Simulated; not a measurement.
# Na4HgP2, a composed functional: a self-consistent calculation at fixed positions

Program: an electronic-structure code (development build), plane waves with its own PAW datasets. The cell matches entry 7222946 of the Crystallography Open Database, at 1.002 times its volume per atom.

## Input

Lengths are in Å, energies in eV and positions fractional. Keys for the starting density, mixing and convergence are left out.

```yaml
crystal:
  lattice:
    - [5.01225, 0.0, 0.0]
    - [-2.506125, 4.340741, 0.0]
    - [0.0, -2.893824, 8.489529]
  atoms:
    - { symbol: Na, position: [0.2075, 0.415, 0.6225] }
    - { symbol: Na, position: [0.7925, 0.585, 0.3775] }
    - { symbol: Hg, position: [0.0, 0.0, 0.0] }
    - { symbol: P, position: [0.0933, 0.1866, 0.2799] }
    - { symbol: P, position: [0.9067, 0.8134, 0.7201] }
    - { symbol: Na, position: [0.4019, 0.8038, 0.2057] }
    - { symbol: Na, position: [0.5981, 0.1962, 0.7943] }
kpoints:
  mp_grid: { grid: [3, 3, 1], shift: [0, 0, 0] }
magnetization:
  spin_polarized: false
scf:
  occupations: { method: cold, width: 0.0664 }
hamiltonian:
  pseudopotentials: { kind: paw }
  xc: { exchange: pbe, correlation: pbe, exx: { coeff: 0.203 } }
basis:
  ecutwfc: 420
```

## Result

The hybrid ran on the mesh above. Its free energy and density were then corrected to a 4×5×2 mesh, by adding the change that a PBE run showed between the two meshes.

- Free energy: -21275.5312 eV per cell, -3039.3616 eV per atom (its zero depends on the PAW datasets)
- Valence electrons: 66
- k-points at the start of the run: 4
- Spin: not polarised

Electrons near each atom are the smooth valence density's integral over a sphere (radii in Å: Na 1.40, Hg 1.40, P 1.39). The spheres may overlap, only waves up to 11 Å⁻¹ are summed, and the values aren't ionic charges.

| Atom | Electrons |
|---|---|
| Na 1 | 8.26 |
| Na 2 | 8.26 |
| Hg 3 | 18.76 |
| P 4 | 4.48 |
| P 5 | 4.48 |
| Na 6 | 8.27 |
| Na 7 | 8.27 |

Long-wave Fourier components of the smooth valence density, as its integral over the cell times exp(-iG·r), in electrons:

| h k l | d, Å | Re | Im |
|---|---|---|---|
| 0 0 1 | 8.489 | 9.42 | 0.00 |
| 0 1 -1 | 4.279 | 12.7 | 0.00 |
| 1 0 0 | 4.279 | 12.7 | 0.00 |
| 1 -1 0 | 4.279 | 12.7 | 0.00 |
| 0 0 2 | 4.245 | -2.93 | 0.00 |
| 0 1 0 | 4.109 | 9.87 | 0.00 |
| 1 0 -1 | 4.109 | 9.86 | 0.00 |
| 1 -1 1 | 4.109 | 9.86 | 0.00 |
| 0 1 -2 | 3.587 | 6.41 | 0.00 |
| 1 0 1 | 3.587 | 6.41 | 0.00 |
| 1 -1 -1 | 3.587 | 6.41 | 0.00 |
| 0 1 1 | 3.304 | 36.3 | 0.00 |
| 1 0 -2 | 3.304 | 36.3 | 0.00 |
| 1 -1 2 | 3.304 | 36.3 | 0.00 |

This state isn't known to be the ground state.
